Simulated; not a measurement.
# Al, PBEsol: a self-consistent calculation at fixed positions

Program: an electronic-structure code (development build), plane waves with its own PAW datasets. The system is an isolated atom, molecule or cluster in a periodic box.

## Input

Lengths are in Å, energies in eV and positions fractional. Keys for the starting density, mixing and convergence are left out.

```yaml
crystal:
  lattice:
    - [9.604001, 0.0, 0.0]
    - [0.0, 8.427664, 0.0]
    - [0.0, 0.0, 9.212152]
  atoms:
    - { symbol: Al, position: [0.896304, 0.675944, 0.91568] }
kpoints:
  mp_grid: { grid: [1, 1, 1], shift: [0.0, 0.0, 0.0] }
magnetization:
  spin_polarized: false
scf:
  occupations: { method: fermi_dirac }
  lower_state_search: "off"
hamiltonian:
  pseudopotentials: { kind: paw }
  xc: pbesol
basis:
  ecutwfc: 420
```

## Result

- Free energy: -520.7107 eV per cell, -520.7107 eV per atom (its zero depends on the PAW datasets)
- Energy extrapolated to zero smearing: -520.5758 eV per cell
- Valence electrons: 3
- k-points at the start of the run: 1
- Spin: not polarised

Electrons near each atom are the smooth valence density's integral over a sphere (radii in Å: Al 1.40). The spheres may overlap, only waves up to 11 Å⁻¹ are summed, and the values aren't ionic charges.

| Atom | Electrons |
|---|---|
| Al 1 | 1.53 |

Long-wave Fourier components of the smooth valence density, as its integral over the cell times exp(-iG·r), in electrons:

| h k l | d, Å | Re | Im |
|---|---|---|---|
| 1 0 0 | 9.604 | 1.97 | 1.50 |
| 0 0 1 | 9.212 | 2.10 | 1.23 |
| 0 1 0 | 8.428 | -1.06 | 2.11 |
| 1 0 1 | 6.648 | 0.77 | 1.87 |
| 1 0 -1 | 6.648 | 2.01 | 0.25 |
| 1 1 0 | 6.335 | -1.76 | 0.86 |
| 1 -1 0 | 6.335 | 0.36 | -1.93 |
| 0 1 1 | 6.218 | -1.62 | 1.05 |
| 0 1 -1 | 6.218 | 0.12 | 1.93 |
| 1 1 1 | 5.220 | -1.61 | -0.12 |
| 1 1 -1 | 5.220 | -0.89 | 1.34 |
| 1 -1 1 | 5.220 | 1.06 | -1.22 |
| 1 -1 -1 | 5.220 | -0.54 | -1.52 |
| 2 0 0 | 4.802 | 0.38 | 1.37 |

This state isn't known to be the ground state.
